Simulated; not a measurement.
# Mg2Gd2, PBE +U: a self-consistent calculation at fixed positions

Program: an electronic-structure code (development build), plane waves with its own PAW datasets. The cell matches entry 1522527 of the Crystallography Open Database, at 0.994 times its volume per atom.

## Input

Lengths are in Å, energies in eV and positions fractional. Keys for the starting density, mixing and convergence are left out.

```yaml
crystal:
  lattice:
    - [3.8166969, 0.0, 3.8166969]
    - [0.0, 3.8166969, 0.0]
    - [3.8166969, 0.0, -3.8166969]
  atoms:
    - { symbol: Mg, position: [0.0, 0.5, 0.5] }
    - { symbol: Mg, position: [0.5, 0.5, 0.0] }
    - { symbol: Gd, position: [0.0, 0.0, 0.0] }
    - { symbol: Gd, position: [0.5, 0.0, 0.5] }
kpoints:
  mp_grid: { grid: [4, 5, 4], shift: [0.5, 0.5, 0.5] }
magnetization:
  spin_polarized: true
scf:
  occupations: { method: fermi_dirac }
hamiltonian:
  pseudopotentials: { kind: paw }
  xc: pbe
  hubbard:
    projectors: all-electron-ortho-atomic
    sites: [{ species: Gd, l: f, u: 6.4, j: 0.71 }]
basis:
  ecutwfc: 420
```

## Result

- Free energy: -22512.2781 eV per cell, -5628.0695 eV per atom (its zero depends on the PAW datasets)
- Energy extrapolated to zero smearing: -22512.2257 eV per cell
- Valence electrons: 56
- k-points at the start of the run: 40 (the crystal's symmetry wasn't imposed)
- Spin: collinear
- Total spin moment of the cell: about 15.5 μB

Electrons near each atom are the smooth valence density's integral over a sphere (radii in Å: Mg 1.40, Gd 1.40). The spheres may overlap, only waves up to 11 Å⁻¹ are summed, and the values aren't ionic charges. The spin moments are the program's own, from other spheres that don't overlap.

| Atom | Electrons | Spin moment, μB |
|---|---|---|
| Mg 1 | 8.94 | 0.05 |
| Mg 2 | 8.94 | 0.05 |
| Gd 3 | 15.67 | 7.34 |
| Gd 4 | 15.67 | 7.34 |

Long-wave Fourier components of the smooth valence density, as its integral over the cell times exp(-iG·r), in electrons:

| h k l | d, Å | Re | Im |
|---|---|---|---|
| 0 1 0 | 3.817 | 9.00 | 0.00 |
| 1 0 1 | 3.817 | 8.99 | 0.00 |
| 1 0 -1 | 3.817 | 8.99 | 0.00 |
| 0 0 2 | 2.699 | 32.2 | 0.00 |
| 1 1 1 | 2.699 | 32.2 | 0.00 |
| 1 1 -1 | 2.699 | 32.2 | 0.00 |
| 1 -1 1 | 2.699 | 32.2 | 0.00 |
| 1 -1 -1 | 2.699 | 32.2 | 0.00 |
| 2 0 0 | 2.699 | 32.2 | 0.00 |
| 0 1 2 | 2.204 | 2.93 | 0.00 |
| 0 1 -2 | 2.204 | 2.93 | 0.00 |
| 2 1 0 | 2.204 | 2.93 | 0.00 |
| 2 -1 0 | 2.204 | 2.93 | 0.00 |
| 0 2 0 | 1.908 | 23.4 | 0.00 |

This state isn't known to be the ground state.
